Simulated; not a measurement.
# O2Np2I2, B3LYP5: a self-consistent calculation at fixed positions

Program: an electronic-structure code (development build), plane waves with its own PAW datasets. The cell matches entry 4031410 of the Crystallography Open Database, at 1.035 times its volume per atom.

## Input

Lengths are in Å, energies in eV and positions fractional. Keys for the starting density, mixing and convergence are left out.

```yaml
crystal:
  lattice:
    - [4.09738, 0.0, 0.0]
    - [0.0, 4.09738, 0.0]
    - [0.0, 0.0, 9.298252]
  atoms:
    - { symbol: O, position: [0.0, 0.0, 0.0], spin: 0.0 }
    - { symbol: O, position: [0.5, 0.5, 0.0], spin: 0.0 }
    - { symbol: Np, position: [0.0, 0.5, 0.1311], spin: 3.0 }
    - { symbol: Np, position: [0.5, 0.0, 0.8689], spin: 3.0 }
    - { symbol: I, position: [0.0, 0.5, 0.6699], spin: 0.0 }
    - { symbol: I, position: [0.5, 0.0, 0.3301], spin: 0.0 }
kpoints:
  mp_grid: { grid: [5, 5, 2], shift: [0, 0, 0] }
magnetization:
  spin_polarized: true
scf:
  occupations: { method: fermi_dirac, width: 0.014 }
hamiltonian:
  pseudopotentials: { kind: paw }
  xc: b3lyp5
basis:
  ecutwfc: 420
```

## Result

- Free energy: -45321.2744 eV per cell, -7553.5457 eV per atom (its zero depends on the PAW datasets)
- Energy extrapolated to zero smearing: -45321.2744 eV per cell
- Valence electrons: 76
- k-points at the start of the run: 12
- Spin: collinear
- Total spin moment of the cell: about 8.0 μB

Electrons near each atom are the smooth valence density's integral over a sphere (radii in Å: O 0.95, Np 1.40, I 1.40). The spheres may overlap, only waves up to 11 Å⁻¹ are summed, and the values aren't ionic charges. The spin moments are the program's own, from other spheres that don't overlap.

| Atom | Electrons | Spin moment, μB |
|---|---|---|
| O 1 | 5.76 | -0.01 |
| O 2 | 5.76 | -0.01 |
| Np 3 | 12.06 | 3.44 |
| Np 4 | 12.06 | 3.44 |
| I 5 | 15.17 | -0.01 |
| I 6 | 15.17 | -0.01 |

Long-wave Fourier components of the smooth valence density, as the integral over the cell of the density times exp(-iG·r), in electrons:

| h k l | d, Å | Re | Im |
|---|---|---|---|
| 0 0 1 | 9.298 | 14.6 | 0.00 |
| 0 0 2 | 4.649 | -5.01 | 0.00 |
| 0 1 1 | 3.749 | 0.04 | -8.55 |
| 0 1 -1 | 3.749 | -0.04 | 8.55 |
| 1 0 1 | 3.749 | 0.04 | 8.55 |
| 1 0 -1 | 3.749 | -0.04 | -8.55 |
| 0 0 3 | 3.099 | 19.1 | 0.00 |
| 0 1 2 | 3.074 | 0.04 | 31.2 |
| 0 1 -2 | 3.074 | -0.04 | -31.2 |
| 1 0 2 | 3.074 | 0.04 | -31.2 |
| 1 0 -2 | 3.074 | -0.04 | 31.2 |
| 1 1 0 | 2.897 | -23.3 | 0.00 |
| 1 -1 0 | 2.897 | -23.2 | -0.08 |
| 1 1 1 | 2.766 | 9.69 | 0.00 |

This state isn't known to be the ground state. An open f shell has many self-consistent states, and a run often ends in a higher one.
